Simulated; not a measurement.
# Cu2Ge2O6, r2SCAN: a self-consistent calculation at fixed positions

Program: an electronic-structure code (development build), plane waves with its own PAW datasets. The cell is a known structure type with other elements put in, at an estimated volume. It was generated, and needn't be a real material.

## Input

Lengths are in Å, energies in eV and positions fractional. Keys for the starting density, mixing and convergence are left out.

```yaml
crystal:
  lattice:
    - [5.02745286, 0.0, 0.0]
    - [-2.51372643, 4.3539075, 0.0]
    - [-2.51372643, 1.45130284, 4.78671661]
  atoms:
    - { symbol: Cu, position: [0.36388, 0.63612, 0.09164] }
    - { symbol: Cu, position: [0.63612, 0.36388, 0.90836] }
    - { symbol: Ge, position: [0.15687, 0.84313, 0.47061] }
    - { symbol: Ge, position: [0.84313, 0.15687, 0.52939] }
    - { symbol: O, position: [0.5599, 0.796, 0.7221] }
    - { symbol: O, position: [0.204, 0.0418, 0.7221] }
    - { symbol: O, position: [0.9582, 0.4401, 0.7221] }
    - { symbol: O, position: [0.4401, 0.204, 0.2779] }
    - { symbol: O, position: [0.796, 0.9582, 0.2779] }
    - { symbol: O, position: [0.0418, 0.5599, 0.2779] }
kpoints:
  mp_grid: { grid: [4, 4, 4], shift: [0.0, 0.0, 0.5] }
magnetization:
  spin_polarized: false
scf:
  occupations: { method: gaussian, width: 0.011 }
  lower_state_search: "off"
hamiltonian:
  pseudopotentials: { kind: paw }
  xc: r2scan
basis:
  ecutwfc: 500
```

## Result

- Free energy: -25276.0753 eV per cell, -2527.6075 eV per atom (its zero depends on the PAW datasets)
- Energy extrapolated to zero smearing: -25276.0747 eV per cell
- Valence electrons: 102
- k-points at the start of the run: 12
- Spin: not polarised

Electrons near each atom are the smooth valence density's integral over a sphere (radii in Å: Cu 1.40, Ge 1.40, O 0.95). The spheres may overlap, only waves up to 11 Å⁻¹ are summed, and the values aren't ionic charges.

| Atom | Electrons |
|---|---|
| Cu 1 | 18.24 |
| Cu 2 | 18.24 |
| Ge 3 | 14.29 |
| Ge 4 | 14.29 |
| O 5 | 5.75 |
| O 6 | 5.75 |
| O 7 | 5.75 |
| O 8 | 5.75 |
| O 9 | 5.75 |
| O 10 | 5.75 |

Long-wave Fourier components of the smooth valence density, as the integral over the cell of the density times exp(-iG·r), in electrons:

| h k l | d, Å | Re | Im |
|---|---|---|---|
| 0 0 1 | 4.787 | -0.25 | 0.00 |
| 0 1 0 | 4.167 | -5.76 | 0.00 |
| 1 0 0 | 4.167 | -5.76 | 0.00 |
| 1 -1 -1 | 4.167 | -5.76 | 0.00 |
| 0 1 1 | 3.723 | -16.3 | 0.00 |
| 1 0 -1 | 3.723 | -16.3 | 0.00 |
| 1 -1 0 | 3.723 | -16.3 | 0.00 |
| 1 -1 -2 | 2.770 | -37.1 | 0.00 |
| 0 1 -1 | 2.770 | -37.1 | 0.00 |
| 1 0 1 | 2.770 | -37.1 | 0.00 |
| 1 -2 -1 | 2.514 | 32.7 | 0.00 |
| 2 -1 -1 | 2.514 | 32.7 | 0.00 |
| 1 1 0 | 2.514 | 32.7 | 0.00 |
| 0 1 2 | 2.397 | 13.1 | 0.00 |

This state isn't known to be the ground state.
